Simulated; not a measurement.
# Ca4Ce2, BLYP: a self-consistent calculation at fixed positions

Program: an electronic-structure code (development build), plane waves with its own PAW datasets. The cell is a known structure type with other elements put in, at an estimated volume. It was generated, and needn't be a real material.

## Input

Lengths are in Å, energies in eV and positions fractional. Keys for the starting density, mixing and convergence are left out.

```yaml
crystal:
  lattice:
    - [-2.538855, 4.07243, 4.296417]
    - [5.07771, 0.0, 0.0]
    - [2.538855, 4.07243, -4.296417]
  atoms:
    - { symbol: Ca, position: [0.2165, 0.1659, 0.8847] }
    - { symbol: Ca, position: [0.6153, 0.1659, 0.2835] }
    - { symbol: Ca, position: [0.7835, 0.8341, 0.1153] }
    - { symbol: Ca, position: [0.3847, 0.8341, 0.7165] }
    - { symbol: Ce, position: [0.7883, 0.5383, 0.7117] }
    - { symbol: Ce, position: [0.2117, 0.4617, 0.2883] }
kpoints:
  mp_grid: { grid: [3, 4, 3], shift: [0.5, 0.0, 0.5] }
magnetization:
  spin_polarized: false
scf:
  occupations: { method: fermi_dirac }
  lower_state_search: "off"
hamiltonian:
  pseudopotentials: { kind: paw }
  xc: blyp
basis:
  ecutwfc: 420
```

## Result

- Free energy: -20475.6980 eV per cell, -3412.6163 eV per atom (its zero depends on the PAW datasets)
- Energy extrapolated to zero smearing: -20475.3176 eV per cell
- Valence electrons: 64
- k-points at the start of the run: 14
- Spin: not polarised

Electrons near each atom are the smooth valence density's integral over a sphere (radii in Å: Ca 1.40, Ce 1.40). The spheres may overlap, only waves up to 11 Å⁻¹ are summed, and the values aren't ionic charges.

| Atom | Electrons |
|---|---|
| Ca 1 | 8.69 |
| Ca 2 | 8.69 |
| Ca 3 | 8.69 |
| Ca 4 | 8.69 |
| Ce 5 | 9.39 |
| Ce 6 | 9.39 |

Long-wave Fourier components of the smooth valence density, as its integral over the cell times exp(-iG·r), in electrons:

| h k l | d, Å | Re | Im |
|---|---|---|---|
| 0 0 1 | 5.911 | 4.66 | 0.00 |
| 1 0 0 | 5.911 | -4.66 | 0.00 |
| 0 1 0 | 4.372 | 0.31 | 0.00 |
| 1 -1 -1 | 4.372 | 0.30 | 0.00 |
| 1 0 -1 | 4.296 | -1.27 | 0.00 |
| 1 0 1 | 4.072 | 8.65 | 0.00 |
| 0 1 -1 | 3.042 | 10.4 | 0.00 |
| 1 1 0 | 3.042 | -10.4 | 0.00 |
| 1 -1 -2 | 3.042 | 10.4 | 0.00 |
| 2 -1 -1 | 3.042 | -10.4 | 0.00 |
| 0 1 2 | 2.980 | 17.6 | 0.00 |
| 1 1 1 | 2.980 | 17.6 | 0.00 |
| 1 -1 1 | 2.980 | 17.6 | 0.00 |
| 2 -1 0 | 2.980 | 17.6 | 0.00 |

This state isn't known to be the ground state.
